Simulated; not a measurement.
# TaB2, r2SCAN: a self-consistent calculation at fixed positions

Program: an electronic-structure code (development build), plane waves with its own PAW datasets. The cell is strained, with displaced atoms. It was generated, and needn't be a real material.

## Input

Lengths are in Å, energies in eV and positions fractional. Keys for the starting density, mixing and convergence are left out.

```yaml
crystal:
  lattice:
    - [3.066753, -0.002405, 0.020507]
    - [-1.53546, 2.629349, 0.002977]
    - [0.021847, 0.016276, 3.269895]
  atoms:
    - { symbol: Ta, position: [0.000875, 0.999255, 0.997924] }
    - { symbol: B, position: [0.325532, 0.657227, 0.491877] }
    - { symbol: B, position: [0.661697, 0.329224, 0.501076] }
kpoints:
  mp_grid: { grid: [7, 7, 6], shift: [0.0, 0.5, 0.0] }
magnetization:
  spin_polarized: false
scf:
  occupations: { method: fermi_dirac }
  lower_state_search: "off"
hamiltonian:
  pseudopotentials: { kind: paw }
  xc: r2scan
basis:
  ecutwfc: 500
```

## Result

- Free energy: -10259.4194 eV per cell, -3419.8065 eV per atom (its zero depends on the PAW datasets)
- Energy extrapolated to zero smearing: -10259.4024 eV per cell
- Valence electrons: 19
- k-points at the start of the run: 148
- Spin: not polarised

Electrons near each atom are the smooth valence density's integral over a sphere (radii in Å: Ta 1.40, B 1.15). The spheres may overlap, only waves up to 11 Å⁻¹ are summed, and the values aren't ionic charges.

| Atom | Electrons |
|---|---|
| Ta 1 | 11.75 |
| B 2 | 3.58 |
| B 3 | 3.58 |

Long-wave Fourier components of the smooth valence density, as the integral over the cell of the density times exp(-iG·r), in electrons:

| h k l | d, Å | Re | Im |
|---|---|---|---|
| 0 0 1 | 3.270 | 4.13 | 0.02 |
| 1 -1 0 | 2.651 | 4.45 | -0.06 |
| 1 0 0 | 2.647 | 4.45 | -0.08 |
| 0 1 0 | 2.628 | 4.35 | -0.03 |
| 1 0 1 | 2.074 | 4.29 | 0.07 |
| 1 -1 1 | 2.066 | 4.32 | 0.02 |
| 0 1 1 | 2.058 | 4.32 | 0.11 |
| 1 -1 -1 | 2.053 | 4.18 | -0.10 |
| 1 0 -1 | 2.041 | 4.18 | -0.05 |
| 0 1 -1 | 2.038 | 4.14 | -0.02 |
| 0 0 2 | 1.635 | 2.41 | 0.07 |
| 2 -1 0 | 1.533 | 1.80 | -0.02 |
| 1 -2 0 | 1.522 | 1.74 | -0.03 |
| 1 1 0 | 1.520 | 1.73 | 0.02 |

This state isn't known to be the ground state.
